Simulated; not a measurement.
# Re2O4Cu2, r2SCAN: a self-consistent calculation at fixed positions

Program: an electronic-structure code (development build), plane waves with its own PAW datasets. The cell is a known structure type with other elements put in, at an estimated volume. It was generated, and needn't be a real material.

## Input

Lengths are in Å, energies in eV and positions fractional. Keys for the starting density, mixing and convergence are left out.

```yaml
crystal:
  lattice:
    - [1.51099393, 2.61711991, 0.0]
    - [-1.51099393, 0.87237661, 5.32028467]
    - [3.02198787, -1.7447433, 5.32028467]
  atoms:
    - { symbol: Re, position: [0.0, 0.0, 0.5] }
    - { symbol: Re, position: [0.5, 0.5, 0.0] }
    - { symbol: O, position: [0.0, 0.2122, 0.1061] }
    - { symbol: O, position: [0.5, 0.7122, 0.6061] }
    - { symbol: O, position: [0.0, 0.7878, 0.8939] }
    - { symbol: O, position: [0.5, 0.2878, 0.3939] }
    - { symbol: Cu, position: [0.0, 0.0, 0.0] }
    - { symbol: Cu, position: [0.5, 0.5, 0.5] }
kpoints:
  mp_grid: { grid: [6, 4, 4], shift: [0.5, 0.0, 0.0] }
magnetization:
  spin_polarized: true
scf:
  occupations: { method: fermi_dirac, width: 0.0197 }
hamiltonian:
  pseudopotentials: { kind: paw }
  xc: r2scan
basis:
  ecutwfc: 500
```

## Result

- Free energy: -37290.7850 eV per cell, -4661.3481 eV per atom (its zero depends on the PAW datasets)
- Energy extrapolated to zero smearing: -37290.7833 eV per cell
- Valence electrons: 92
- k-points at the start of the run: 30
- Spin: collinear
- Total spin moment of the cell: about 4.0 μB

Electrons near each atom are the smooth valence density's integral over a sphere (radii in Å: Re 1.40, O 0.95, Cu 1.40). The spheres may overlap, only waves up to 11 Å⁻¹ are summed, and the values aren't ionic charges. The spin moments are the program's own, from other spheres that don't overlap.

| Atom | Electrons | Spin moment, μB |
|---|---|---|
| Re 1 | 14.57 | 1.01 |
| Re 2 | 14.57 | 1.01 |
| O 3 | 6.04 | 0.10 |
| O 4 | 6.04 | 0.10 |
| O 5 | 6.04 | 0.10 |
| O 6 | 6.04 | 0.10 |
| Cu 7 | 19.91 | 0.03 |
| Cu 8 | 19.91 | 0.03 |

Long-wave Fourier components of the smooth valence density, as its integral over the cell times exp(-iG·r), in electrons:

| h k l | d, Å | Re | Im |
|---|---|---|---|
| 0 1 1 | 5.320 | 1.28 | 0.00 |
| 0 2 2 | 2.660 | 31.3 | 0.00 |
| 1 0 1 | 2.583 | 25.5 | 0.00 |
| 1 0 -1 | 2.583 | 25.5 | 0.00 |
| 0 1 -1 | 2.583 | 25.5 | 0.00 |
| 1 1 0 | 2.487 | 43.3 | 0.00 |
| 1 -1 0 | 2.487 | 43.3 | 0.00 |
| 0 0 2 | 2.487 | 43.3 | 0.00 |
| 0 2 0 | 2.188 | 23.2 | 0.00 |
| 1 1 2 | 2.188 | 23.2 | 0.00 |
| 1 -1 -2 | 2.188 | 23.2 | 0.00 |
| 1 -2 -1 | 2.024 | 1.45 | 0.00 |
| 1 2 1 | 2.024 | 1.45 | 0.00 |
| 0 1 3 | 2.024 | 1.44 | 0.00 |

This state isn't known to be the ground state.
